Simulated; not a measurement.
# AuO6Cs3, PBE: a self-consistent calculation at fixed positions

Program: an electronic-structure code (development build), plane waves with its own PAW datasets. The cell is a known structure type with other elements put in, at an estimated volume. It was generated, and needn't be a real material.

## Input

Lengths are in Å, energies in eV and positions fractional. Keys for the starting density, mixing and convergence are left out.

```yaml
crystal:
  lattice:
    - [4.072336, 0.0, 0.0]
    - [-0.08826, 6.151902, 0.0]
    - [-1.736271, -0.150637, 7.52932]
  atoms:
    - { symbol: Au, position: [0.0, 0.0, 0.0] }
    - { symbol: O, position: [0.13, 0.797, 0.793] }
    - { symbol: O, position: [0.87, 0.203, 0.207] }
    - { symbol: O, position: [0.162, 0.303, 0.885] }
    - { symbol: O, position: [0.838, 0.697, 0.115] }
    - { symbol: Cs, position: [0.0, 0.0, 0.5] }
    - { symbol: Cs, position: [0.3886, 0.4763, 0.2362] }
    - { symbol: Cs, position: [0.6114, 0.5237, 0.7638] }
    - { symbol: O, position: [0.484, 0.741, 0.478] }
    - { symbol: O, position: [0.516, 0.259, 0.522] }
kpoints:
  mp_grid: { grid: [5, 3, 3], shift: [0.0, 0.0, 0.5] }
magnetization:
  spin_polarized: false
scf:
  occupations: { method: fermi_dirac }
  lower_state_search: "off"
hamiltonian:
  pseudopotentials: { kind: paw }
  xc: pbe
basis:
  ecutwfc: 420
```

## Result

- Free energy: -33548.7777 eV per cell, -3354.8778 eV per atom (its zero depends on the PAW datasets)
- Energy extrapolated to zero smearing: -33548.5325 eV per cell
- Valence electrons: 82
- k-points at the start of the run: 23
- Spin: not polarised

Electrons near each atom are the smooth valence density's integral over a sphere (radii in Å: Au 1.40, O 0.95, Cs 1.40). The spheres may overlap, only waves up to 11 Å⁻¹ are summed, and the values aren't ionic charges.

| Atom | Electrons |
|---|---|
| Au 1 | 17.58 |
| O 2 | 5.41 |
| O 3 | 5.41 |
| O 4 | 5.37 |
| O 5 | 5.37 |
| Cs 6 | 6.69 |
| Cs 7 | 6.72 |
| Cs 8 | 6.72 |
| O 9 | 5.40 |
| O 10 | 5.40 |

Long-wave Fourier components of the smooth valence density, as its integral over the cell times exp(-iG·r), in electrons:

| h k l | d, Å | Re | Im |
|---|---|---|---|
| 0 0 1 | 7.529 | 11.6 | 0.00 |
| 0 1 0 | 6.151 | 8.97 | 0.00 |
| 0 1 -1 | 4.811 | 10.8 | 0.00 |
| 0 1 1 | 4.717 | 4.14 | 0.00 |
| 1 0 0 | 3.968 | 13.6 | 0.00 |
| 1 0 -1 | 3.889 | 17.7 | 0.00 |
| 0 0 2 | 3.765 | 11.7 | 0.00 |
| 1 -1 0 | 3.362 | 23.4 | 0.00 |
| 1 1 0 | 3.306 | 21.4 | 0.00 |
| 1 -1 -1 | 3.299 | 4.95 | 0.00 |
| 1 1 -1 | 3.276 | 1.84 | 0.00 |
| 0 1 -2 | 3.240 | 17.8 | 0.00 |
| 1 0 1 | 3.224 | 29.9 | 0.00 |
| 0 1 2 | 3.183 | 20.1 | 0.00 |

This state isn't known to be the ground state.
